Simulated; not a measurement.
# Nd4Sb2Co10, a composed functional: a self-consistent calculation at fixed positions

Program: an electronic-structure code (development build), plane waves with its own PAW datasets. The cell is a known structure type with other elements put in, at an estimated volume. It was generated, and needn't be a real material.

## Input

Lengths are in Å, energies in eV and positions fractional. Keys for the starting density, mixing and convergence are left out.

```yaml
crystal:
  lattice:
    - [4.300336, 0.0, 0.0]
    - [2.150168, -8.014553, 0.0]
    - [0.0, 0.0, -8.793442]
  atoms:
    - { symbol: Nd, position: [0.79623, 0.40754, 0.75] }
    - { symbol: Nd, position: [0.20377, 0.59246, 0.25] }
    - { symbol: Nd, position: [0.0, 0.0, 0.0] }
    - { symbol: Nd, position: [0.0, 0.0, 0.5] }
    - { symbol: Sb, position: [0.44645, 0.1071, 0.75] }
    - { symbol: Sb, position: [0.55355, 0.8929, 0.25] }
    - { symbol: Co, position: [0.18524, 0.62952, 0.89111] }
    - { symbol: Co, position: [0.81476, 0.37048, 0.39111] }
    - { symbol: Co, position: [0.81476, 0.37048, 0.10889] }
    - { symbol: Co, position: [0.18524, 0.62952, 0.60889] }
    - { symbol: Co, position: [0.34238, 0.31524, 0.98427] }
    - { symbol: Co, position: [0.65762, 0.68476, 0.48427] }
    - { symbol: Co, position: [0.65762, 0.68476, 0.01573] }
    - { symbol: Co, position: [0.34238, 0.31524, 0.51573] }
    - { symbol: Co, position: [0.60771, 0.78458, 0.75] }
    - { symbol: Co, position: [0.39229, 0.21542, 0.25] }
kpoints:
  mp_grid: { grid: [4, 3, 2], shift: [0.5, 0.5, 0.0] }
magnetization:
  spin_polarized: false
scf:
  occupations: { method: fermi_dirac }
hamiltonian:
  pseudopotentials: { kind: paw }
  xc: { exchange: r2scan, correlation: pbesol }
basis:
  ecutwfc: 500
```

## Result

- Free energy: -93782.1041 eV per cell, -5861.3815 eV per atom (its zero depends on the PAW datasets)
- Energy extrapolated to zero smearing: -93781.0968 eV per cell
- Valence electrons: 256
- k-points at the start of the run: 12 (the crystal's symmetry wasn't imposed)
- Spin: not polarised

Electrons near each atom are the smooth valence density's integral over a sphere (radii in Å: Nd 1.40, Sb 1.40, Co 1.39). The spheres may overlap, only waves up to 11 Å⁻¹ are summed, and the values aren't ionic charges.

| Atom | Electrons |
|---|---|
| Nd 1 | 11.57 |
| Nd 2 | 11.57 |
| Nd 3 | 11.50 |
| Nd 4 | 11.50 |
| Sb 5 | 13.40 |
| Sb 6 | 13.40 |
| Co 7 | 16.53 |
| Co 8 | 16.52 |
| Co 9 | 16.53 |
| Co 10 | 16.52 |
| Co 11 | 16.63 |
| Co 12 | 16.63 |
| Co 13 | 16.63 |
| Co 14 | 16.63 |
| Co 15 | 16.49 |
| Co 16 | 16.49 |

Long-wave Fourier components of the smooth valence density, as its integral over the cell times exp(-iG·r), in electrons:

| h k l | d, Å | Re | Im |
|---|---|---|---|
| 0 1 0 | 8.015 | -38.0 | 0.00 |
| 0 1 1 | 5.923 | -25.4 | 0.00 |
| 0 1 -1 | 5.923 | 25.4 | 0.00 |
| 0 0 2 | 4.397 | 17.0 | 0.00 |
| 1 0 0 | 4.154 | -29.1 | 0.00 |
| 1 1 0 | 4.154 | -29.1 | 0.00 |
| 0 2 0 | 4.007 | -38.6 | 0.00 |
| 0 1 2 | 3.855 | -21.4 | 0.00 |
| 0 1 -2 | 3.855 | -21.4 | 0.00 |
| 1 0 1 | 3.756 | 10.5 | 0.00 |
| 1 0 -1 | 3.756 | -10.5 | 0.00 |
| 1 1 1 | 3.756 | -10.5 | 0.00 |
| 1 1 -1 | 3.756 | 10.5 | 0.00 |
| 0 2 1 | 3.647 | 24.5 | 0.00 |

This state isn't known to be the ground state.
